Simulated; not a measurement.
# NiKH3Gd3O3, PBE: a self-consistent calculation at fixed positions

Program: an electronic-structure code (development build), plane waves with its own PAW datasets. The cell is a stack of two films. It was generated, and needn't be a real material.

## Input

Lengths are in Å, energies in eV and positions fractional. Keys for the starting density, mixing and convergence are left out.

```yaml
crystal:
  lattice:
    - [3.701976, -0.001724, -0.017981]
    - [-0.001724, 3.729848, 0.011011]
    - [-0.061043, 0.037382, 12.605384]
  atoms:
    - { symbol: Ni, position: [0.016995, 0.862718, 0.208573] }
    - { symbol: K, position: [0.503124, 0.354226, 0.064734] }
    - { symbol: H, position: [0.003366, 0.370635, 0.217873] }
    - { symbol: H, position: [0.006652, 0.877354, 0.076933] }
    - { symbol: H, position: [0.505223, 0.883662, 0.22266] }
    - { symbol: Gd, position: [0.169174, 0.843876, 0.489242] }
    - { symbol: Gd, position: [0.673232, 0.367492, 0.70166] }
    - { symbol: Gd, position: [0.148101, 0.84058, 0.912734] }
    - { symbol: O, position: [0.65298, 0.844862, 0.381449] }
    - { symbol: O, position: [0.180736, 0.365844, 0.590252] }
    - { symbol: O, position: [0.667658, 0.871909, 0.805516] }
kpoints:
  mp_grid: { grid: [5, 5, 2], shift: [0.0, 0.5, 0.5] }
magnetization:
  spin_polarized: false
scf:
  occupations: { method: fermi_dirac, width: 0.0149 }
  lower_state_search: "off"
hamiltonian:
  pseudopotentials: { kind: paw }
  xc: pbe
total_charge: -2
basis:
  ecutwfc: 420
```

## Result

- Free energy: -37087.1267 eV per cell, -3371.5570 eV per atom (its zero depends on the PAW datasets)
- Energy extrapolated to zero smearing: -37087.1165 eV per cell
- Valence electrons: 104
- k-points at the start of the run: 25
- Spin: not polarised

Electrons near each atom are the smooth valence density's integral over a sphere (radii in Å: Ni 1.38, K 1.40, H 0.66, Gd 1.40, O 0.95). The spheres may overlap, only waves up to 11 Å⁻¹ are summed, and the values aren't ionic charges.

| Atom | Electrons |
|---|---|
| Ni 1 | 17.60 |
| K 2 | 8.09 |
| H 3 | 0.63 |
| H 4 | 0.72 |
| H 5 | 0.62 |
| Gd 6 | 16.15 |
| Gd 7 | 16.16 |
| Gd 8 | 16.22 |
| O 9 | 5.57 |
| O 10 | 5.74 |
| O 11 | 5.72 |

Long-wave Fourier components of the smooth valence density, as its integral over the cell times exp(-iG·r), in electrons:

| h k l | d, Å | Re | Im |
|---|---|---|---|
| 0 0 1 | 12.605 | -1.30 | 6.17 |
| 0 0 2 | 6.302 | -2.36 | -4.05 |
| 0 0 3 | 4.202 | -13.7 | 6.50 |
| 0 1 0 | 3.730 | 14.8 | 22.7 |
| 1 0 0 | 3.702 | 14.1 | -7.25 |
| 0 1 1 | 3.582 | 17.4 | -11.8 |
| 0 1 -1 | 3.571 | -11.7 | 15.1 |
| 1 0 -1 | 3.561 | 7.00 | 14.1 |
| 1 0 1 | 3.543 | -5.28 | -12.4 |
| 0 1 2 | 3.218 | -19.1 | 20.3 |
| 1 0 -2 | 3.206 | -4.02 | -25.0 |
| 0 1 -2 | 3.201 | 22.5 | -10.4 |
| 1 0 2 | 3.179 | 3.73 | -25.1 |
| 0 0 4 | 3.151 | 8.61 | 21.9 |

This state isn't known to be the ground state.
